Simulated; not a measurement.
# Ag2P2Eu2, HSE06: a self-consistent calculation at fixed positions

Program: an electronic-structure code (development build), plane waves with its own PAW datasets. The cell is strained, with displaced atoms. It was generated, and needn't be a real material.

## Input

Lengths are in Å, energies in eV and positions fractional. Keys for the starting density, mixing and convergence are left out.

```yaml
crystal:
  lattice:
    - [2.194501, 3.773722, -0.022959]
    - [-2.302911, 3.836312, 0.030609]
    - [-0.098202, 0.008097, 8.182737]
  atoms:
    - { symbol: Ag, position: [0.327292, 0.360994, 0.763842] }
    - { symbol: Ag, position: [0.707789, 0.637965, 0.257073] }
    - { symbol: P, position: [0.300625, 0.337347, 0.243944] }
    - { symbol: P, position: [0.69587, 0.638257, 0.766851] }
    - { symbol: Eu, position: [0.954615, 0.083514, 0.009525], spin: 7.0 }
    - { symbol: Eu, position: [0.980732, 0.002012, 0.495571], spin: -7.0 }
kpoints:
  mp_grid: { grid: [3, 3, 1], shift: [0, 0, 0] }
magnetization:
  spin_polarized: true
scf:
  occupations: { method: fermi_dirac }
hamiltonian:
  pseudopotentials: { kind: paw }
  xc: hse06
basis:
  ecutwfc: 420
```

## Result

The hybrid ran on the mesh above. Its free energy and density were then corrected to a 5×5×3 mesh, by adding the change that a PBE run showed between the two meshes.

- Free energy: -34241.7715 eV per cell, -5706.9619 eV per atom (its zero depends on the PAW datasets)
- Valence electrons: 82
- k-points at the start of the run: 5
- Spin: collinear
- Total spin moment of the cell: about 0.0 μB

Electrons near each atom are the smooth valence density's integral over a sphere (radii in Å: Ag 1.40, P 1.39, Eu 1.40). The spheres may overlap, only waves up to 11 Å⁻¹ are summed, and the values aren't ionic charges. The spin moments are the program's own, from other spheres that don't overlap.

| Atom | Electrons | Spin moment, μB |
|---|---|---|
| Ag 1 | 18.24 | 0.00 |
| Ag 2 | 18.28 | 0.00 |
| P 3 | 4.63 | 0.00 |
| P 4 | 4.56 | 0.00 |
| Eu 5 | 14.89 | 6.88 |
| Eu 6 | 14.82 | -6.93 |

Long-wave Fourier components of the smooth valence density, as its integral over the cell times exp(-iG·r), in electrons:

| h k l | d, Å | Re | Im |
|---|---|---|---|
| 0 0 1 | 8.181 | 1.41 | -1.40 |
| 0 0 2 | 4.090 | -11.5 | 3.58 |
| 0 1 0 | 3.919 | -0.35 | -6.48 |
| 1 0 0 | 3.823 | 10.4 | 5.89 |
| 1 1 0 | 3.804 | 5.93 | -0.31 |
| 0 1 1 | 3.564 | 14.9 | -7.88 |
| 0 1 -1 | 3.505 | -19.1 | -5.59 |
| 1 0 -1 | 3.490 | -22.2 | 4.09 |
| 1 1 1 | 3.451 | -20.9 | -0.29 |
| 1 1 -1 | 3.447 | 19.9 | -4.33 |
| 1 0 1 | 3.438 | 20.3 | -3.56 |
| 0 1 2 | 2.861 | 34.8 | -7.32 |
| 1 0 -2 | 2.821 | 27.1 | 4.54 |
| 0 1 -2 | 2.800 | 34.3 | -1.92 |

This state isn't known to be the ground state.
